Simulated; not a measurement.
# Zn2Yb4Se8, PBE: a self-consistent calculation at fixed positions

Program: an electronic-structure code (development build), plane waves with its own PAW datasets. The cell is a known structure type with other elements put in, then strained and with its atoms displaced. It was generated, and needn't be a real material.

## Input

Lengths are in Å, energies in eV and positions fractional. Keys for the starting density, mixing and convergence are left out.

```yaml
crystal:
  lattice:
    - [0.13783, 5.805832, 5.70688]
    - [5.798821, 0.063086, 5.781623]
    - [5.911514, 5.993269, -0.049607]
  atoms:
    - { symbol: Zn, position: [0.974708, 0.01891, 0.021298] }
    - { symbol: Zn, position: [0.256947, 0.229643, 0.203174] }
    - { symbol: Yb, position: [0.635056, 0.638059, 0.594941] }
    - { symbol: Yb, position: [0.155887, 0.634446, 0.634296] }
    - { symbol: Yb, position: [0.659431, 0.641452, 0.080711] }
    - { symbol: Yb, position: [0.667757, 0.101978, 0.612872] }
    - { symbol: Se, position: [0.343083, 0.369467, 0.369435] }
    - { symbol: Se, position: [0.370053, 0.866706, 0.902096] }
    - { symbol: Se, position: [0.409693, 0.349728, 0.852932] }
    - { symbol: Se, position: [0.895495, 0.392957, 0.870275] }
    - { symbol: Se, position: [0.867011, 0.371048, 0.319239] }
    - { symbol: Se, position: [0.838407, 0.885983, 0.883361] }
    - { symbol: Se, position: [0.385473, 0.844762, 0.385145] }
    - { symbol: Se, position: [0.853026, 0.893252, 0.384926] }
kpoints:
  mp_grid: { grid: [3, 3, 3], shift: [0.5, 0.0, 0.0] }
magnetization:
  spin_polarized: false
scf:
  occupations: { method: fermi_dirac }
  lower_state_search: "off"
hamiltonian:
  pseudopotentials: { kind: paw }
  xc: pbe
basis:
  ecutwfc: 420
```

## Result

- Free energy: -105585.7425 eV per cell, -7541.8388 eV per atom (its zero depends on the PAW datasets)
- Energy extrapolated to zero smearing: -105585.3601 eV per cell
- Valence electrons: 248
- k-points at the start of the run: 14
- Spin: not polarised

Electrons near each atom are the smooth valence density's integral over a sphere (radii in Å: Zn 1.40, Yb 1.40, Se 1.40). The spheres may overlap, only waves up to 11 Å⁻¹ are summed, and the values aren't ionic charges.

| Atom | Electrons |
|---|---|
| Zn 1 | 11.03 |
| Zn 2 | 11.09 |
| Yb 3 | 21.96 |
| Yb 4 | 22.03 |
| Yb 5 | 22.19 |
| Yb 6 | 22.10 |
| Se 7 | 14.79 |
| Se 8 | 14.97 |
| Se 9 | 15.11 |
| Se 10 | 15.07 |
| Se 11 | 15.09 |
| Se 12 | 15.23 |
| Se 13 | 15.18 |
| Se 14 | 15.14 |

Long-wave Fourier components of the smooth valence density, as its integral over the cell times exp(-iG·r), in electrons:

| h k l | d, Å | Re | Im |
|---|---|---|---|
| 0 0 1 | 6.838 | -12.3 | 17.4 |
| 1 1 1 | 6.762 | -37.1 | -22.1 |
| 0 1 0 | 6.666 | -12.1 | 24.0 |
| 1 0 0 | 6.552 | -17.8 | 29.6 |
| 1 0 1 | 5.863 | 3.86 | -1.94 |
| 0 1 1 | 5.782 | -8.52 | -7.69 |
| 1 1 0 | 5.768 | -6.29 | -0.02 |
| 1 1 2 | 4.208 | 13.3 | -14.3 |
| 0 1 -1 | 4.157 | 19.2 | -3.30 |
| 1 2 1 | 4.094 | 16.2 | -5.42 |
| 1 0 -1 | 4.073 | 19.9 | 6.87 |
| 2 1 1 | 4.068 | 22.1 | -17.6 |
| 1 -1 0 | 4.031 | 18.5 | 17.2 |
| 1 0 2 | 3.588 | 11.8 | 32.6 |

This state isn't known to be the ground state.
